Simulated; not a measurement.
# K2LiAlF6, r2SCAN: a self-consistent calculation at fixed positions

Program: an electronic-structure code (development build), plane waves with its own PAW datasets. The cell is strained, with displaced atoms. It was generated, and needn't be a real material.

## Input

Lengths are in Å, energies in eV and positions fractional. Keys for the starting density, mixing and convergence are left out.

```yaml
crystal:
  lattice:
    - [0.030052, 4.009516, 3.974217]
    - [3.999442, 0.024499, 3.97977]
    - [4.002873, 4.018499, 0.021068]
  atoms:
    - { symbol: K, position: [0.274358, 0.223176, 0.256434] }
    - { symbol: K, position: [0.751392, 0.75486, 0.74982] }
    - { symbol: Li, position: [0.510695, 0.510295, 0.497226] }
    - { symbol: Al, position: [0.032368, 0.000398, 0.965372] }
    - { symbol: F, position: [0.75864, 0.246944, 0.231099] }
    - { symbol: F, position: [0.22172, 0.779851, 0.233939] }
    - { symbol: F, position: [0.258098, 0.761547, 0.750724] }
    - { symbol: F, position: [0.766855, 0.24463, 0.759836] }
    - { symbol: F, position: [0.216094, 0.236454, 0.743942] }
    - { symbol: F, position: [0.774767, 0.75162, 0.249723] }
kpoints:
  mp_grid: { grid: [4, 4, 4], shift: [0.5, 0.5, 0.5] }
magnetization:
  spin_polarized: false
scf:
  occupations: { method: cold, width: 0.1579 }
  lower_state_search: "off"
hamiltonian:
  pseudopotentials: { kind: paw }
  xc: r2scan
basis:
  ecutwfc: 500
```

## Result

- Free energy: -8705.8612 eV per cell, -870.5861 eV per atom (its zero depends on the PAW datasets)
- Energy extrapolated to zero smearing: -8705.8612 eV per cell
- Valence electrons: 66
- k-points at the start of the run: 32
- Spin: not polarised

Electrons near each atom are the smooth valence density's integral over a sphere (radii in Å: K 1.40, Li 1.40, Al 1.40, F 0.96). The spheres may overlap, only waves up to 11 Å⁻¹ are summed, and the values aren't ionic charges.

| Atom | Electrons |
|---|---|
| K 1 | 7.86 |
| K 2 | 7.85 |
| Li 3 | 3.05 |
| Al 4 | 4.14 |
| F 5 | 6.75 |
| F 6 | 6.78 |
| F 7 | 6.80 |
| F 8 | 6.78 |
| F 9 | 6.83 |
| F 10 | 6.75 |

Long-wave Fourier components of the smooth valence density, as its integral over the cell times exp(-iG·r), in electrons:

| h k l | d, Å | Re | Im |
|---|---|---|---|
| 1 1 1 | 4.630 | 4.92 | 0.47 |
| 0 0 1 | 4.598 | 0.28 | 0.18 |
| 0 1 0 | 4.593 | 2.94 | 0.10 |
| 1 0 0 | 4.584 | 2.20 | 0.23 |
| 1 0 1 | 4.002 | 3.09 | 1.13 |
| 0 1 1 | 3.986 | 2.95 | -0.88 |
| 1 1 0 | 3.966 | 3.21 | -2.64 |
| 1 1 2 | 2.836 | 0.76 | 0.16 |
| 2 1 1 | 2.822 | 2.06 | -3.56 |
| 1 2 1 | 2.821 | 1.39 | -1.79 |
| 1 -1 0 | 2.812 | 0.90 | -2.47 |
| 0 1 -1 | 2.812 | 0.90 | 0.52 |
| 1 0 -1 | 2.802 | 0.94 | 0.35 |
| 2 1 2 | 2.420 | 0.35 | 0.79 |

This state isn't known to be the ground state.
